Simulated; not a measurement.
# SiC, a composed functional: a self-consistent calculation at fixed positions

Program: an electronic-structure code (development build), plane waves with its own PAW datasets. The cell is a known structure type with other elements put in, at an estimated volume. It was generated, and needn't be a real material.

## Input

Lengths are in Å, energies in eV and positions fractional. Keys for the starting density, mixing and convergence are left out.

```yaml
crystal:
  lattice:
    - [0.0, 2.233771, 2.233771]
    - [2.233771, 0.0, 2.233771]
    - [2.233771, 2.233771, 0.0]
  atoms:
    - { symbol: Si, position: [0.0, 0.0, 0.0] }
    - { symbol: C, position: [0.5, 0.5, 0.5] }
kpoints:
  mp_grid: { grid: [7, 7, 7], shift: [0.0, 0.0, 0.0] }
magnetization:
  spin_polarized: false
scf:
  occupations: { method: fermi_dirac }
  lower_state_search: "off"
hamiltonian:
  pseudopotentials: { kind: paw }
  xc: { exchange: pbe, correlation: lyp }
basis:
  ecutwfc: 420
```

## Result

- Free energy: -885.4806 eV per cell, -442.7403 eV per atom (its zero depends on the PAW datasets)
- Energy extrapolated to zero smearing: -885.4638 eV per cell
- Valence electrons: 8
- k-points at the start of the run: 20
- Spin: not polarised

Electrons near each atom are the smooth valence density's integral over a sphere (radii in Å: Si 1.40, C 1.06). The spheres may overlap, only waves up to 11 Å⁻¹ are summed, and the values aren't ionic charges.

| Atom | Electrons |
|---|---|
| Si 1 | 3.37 |
| C 2 | 3.73 |

Long-wave Fourier components of the smooth valence density, as its integral over the cell times exp(-iG·r), in electrons:

| h k l | d, Å | Re | Im |
|---|---|---|---|
| 0 0 1 | 2.579 | -1.43 | 0.00 |
| 0 1 0 | 2.579 | -1.43 | 0.00 |
| 1 0 0 | 2.579 | -1.43 | 0.00 |
| 1 1 1 | 2.579 | -1.43 | 0.00 |
| 0 1 1 | 2.234 | 1.78 | 0.00 |
| 1 0 1 | 2.234 | 1.78 | 0.00 |
| 1 1 0 | 2.234 | 1.78 | 0.00 |
| 0 1 -1 | 1.579 | 0.35 | 0.00 |
| 1 0 -1 | 1.579 | 0.35 | 0.00 |
| 1 1 2 | 1.579 | 0.35 | 0.00 |
| 1 -1 0 | 1.579 | 0.35 | 0.00 |
| 1 2 1 | 1.579 | 0.35 | 0.00 |
| 2 1 1 | 1.579 | 0.35 | 0.00 |
| 0 1 2 | 1.347 | -0.36 | 0.00 |

This state isn't known to be the ground state.
